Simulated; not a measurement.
# Hf2Au, PBE: a self-consistent calculation at fixed positions

Program: an electronic-structure code (development build), plane waves with its own PAW datasets. The cell is strained, with displaced atoms. It was generated, and needn't be a real material.

## Input

Lengths are in Å, energies in eV and positions fractional. Keys for the starting density, mixing and convergence are left out.

```yaml
crystal:
  lattice:
    - [-0.035773, 3.232592, -0.007466]
    - [3.242263, -0.035773, 0.005938]
    - [1.592579, 1.611818, -5.821713]
  atoms:
    - { symbol: Hf, position: [0.389431, 0.43875, 0.27941] }
    - { symbol: Hf, position: [0.625963, 0.737724, 0.643196] }
    - { symbol: Au, position: [0.153506, 0.952227, 0.968341] }
kpoints:
  mp_grid: { grid: [6, 6, 3], shift: [0.0, 0.5, 0.0] }
magnetization:
  spin_polarized: false
scf:
  occupations: { method: fermi_dirac }
  lower_state_search: "off"
hamiltonian:
  pseudopotentials: { kind: paw }
  xc: pbe
basis:
  ecutwfc: 420
```

## Result

- Free energy: -44592.1847 eV per cell, -14864.0616 eV per atom (its zero depends on the PAW datasets)
- Energy extrapolated to zero smearing: -44592.1583 eV per cell
- Valence electrons: 71
- k-points at the start of the run: 54
- Spin: not polarised

Electrons near each atom are the smooth valence density's integral over a sphere (radii in Å: Hf 1.40, Au 1.40). The spheres may overlap, only waves up to 11 Å⁻¹ are summed, and the values aren't ionic charges.

| Atom | Electrons |
|---|---|
| Hf 1 | 24.08 |
| Hf 2 | 24.10 |
| Au 3 | 18.16 |

Long-wave Fourier components of the smooth valence density, as its integral over the cell times exp(-iG·r), in electrons:

| h k l | d, Å | Re | Im |
|---|---|---|---|
| 0 0 1 | 5.821 | -2.37 | -1.34 |
| 0 1 0 | 3.126 | -6.31 | 14.7 |
| 0 1 1 | 3.120 | -5.96 | 11.2 |
| 1 0 1 | 3.118 | -2.10 | -10.6 |
| 1 0 0 | 3.111 | -19.3 | -8.72 |
| 0 0 2 | 2.910 | -9.15 | -5.97 |
| 0 1 -1 | 2.492 | 30.2 | -20.1 |
| 1 0 2 | 2.489 | 35.2 | 7.52 |
| 0 1 2 | 2.483 | 37.2 | 4.14 |
| 1 0 -1 | 2.478 | 30.2 | -16.7 |
| 1 -1 0 | 2.314 | 26.8 | 5.11 |
| 1 1 1 | 2.264 | 32.2 | -13.1 |
| 1 -1 1 | 2.155 | -7.50 | -17.3 |
| 1 -1 -1 | 2.146 | -4.99 | -9.30 |

This state isn't known to be the ground state.
